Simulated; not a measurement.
# Os4Se8, r2SCAN: a self-consistent calculation at fixed positions

Program: an electronic-structure code (development build), plane waves with its own PAW datasets. The cell is disordered. It was generated, and needn't be a real material.

## Input

Lengths are in Å, energies in eV and positions fractional. Keys for the starting density, mixing and convergence are left out.

```yaml
crystal:
  lattice:
    - [5.942035, 1.476146, -0.0644]
    - [0.671409, 6.534432, 0.908015]
    - [0.225451, -0.262243, 5.49392]
  atoms:
    - { symbol: Os, position: [0.02372, 0.206693, 0.614413] }
    - { symbol: Os, position: [0.401909, 0.336898, 0.728922] }
    - { symbol: Os, position: [0.438041, 0.508249, 0.248154] }
    - { symbol: Os, position: [0.828491, 0.641847, 0.449165] }
    - { symbol: Se, position: [0.245933, 0.201042, 0.189296] }
    - { symbol: Se, position: [0.733504, 0.470062, 0.891321] }
    - { symbol: Se, position: [0.128853, 0.853131, 0.391041] }
    - { symbol: Se, position: [0.724941, 0.110196, 0.339399] }
    - { symbol: Se, position: [0.640691, 0.958581, 0.966024] }
    - { symbol: Se, position: [0.265537, 0.885283, 0.959401] }
    - { symbol: Se, position: [0.452791, 0.95256, 0.564602] }
    - { symbol: Se, position: [0.017411, 0.661674, 0.913298] }
kpoints:
  mp_grid: { grid: [3, 3, 4], shift: [0.0, 0.5, 0.0] }
magnetization:
  spin_polarized: false
scf:
  occupations: { method: fermi_dirac, width: 0.0221 }
  lower_state_search: "off"
hamiltonian:
  pseudopotentials: { kind: paw }
  xc: r2scan
basis:
  ecutwfc: 500
```

## Result

- Free energy: -89399.0941 eV per cell, -7449.9245 eV per atom (its zero depends on the PAW datasets)
- Energy extrapolated to zero smearing: -89399.0838 eV per cell
- Valence electrons: 192
- k-points at the start of the run: 19
- Spin: not polarised

Electrons near each atom are the smooth valence density's integral over a sphere (radii in Å: Os 1.40, Se 1.40). The spheres may overlap, only waves up to 11 Å⁻¹ are summed, and the values aren't ionic charges.

| Atom | Electrons |
|---|---|
| Os 1 | 14.77 |
| Os 2 | 14.60 |
| Os 3 | 14.69 |
| Os 4 | 14.58 |
| Se 5 | 15.18 |
| Se 6 | 15.18 |
| Se 7 | 15.38 |
| Se 8 | 15.26 |
| Se 9 | 15.31 |
| Se 10 | 15.39 |
| Se 11 | 15.45 |
| Se 12 | 15.13 |

Long-wave Fourier components of the smooth valence density, as the integral over the cell of the density times exp(-iG·r), in electrons:

| h k l | d, Å | Re | Im |
|---|---|---|---|
| 0 1 0 | 6.222 | 14.7 | 1.74 |
| 1 0 0 | 5.770 | -7.12 | -8.15 |
| 0 0 1 | 5.480 | -0.25 | -1.09 |
| 1 1 0 | 5.182 | -8.66 | -0.78 |
| 0 1 1 | 4.317 | -9.05 | 0.24 |
| 1 0 -1 | 4.003 | -1.34 | -4.31 |
| 1 0 1 | 3.945 | -11.4 | -0.48 |
| 0 1 -1 | 3.934 | -9.94 | 16.4 |
| 1 1 1 | 3.893 | 8.01 | -9.45 |
| 1 -1 0 | 3.664 | -5.45 | -25.8 |
| 1 1 -1 | 3.649 | -13.5 | 18.1 |
| 1 2 0 | 3.226 | -10.6 | -1.36 |
| 1 -1 -1 | 3.140 | -13.5 | 3.97 |
| 0 2 0 | 3.111 | 10.5 | 3.57 |

This state isn't known to be the ground state.
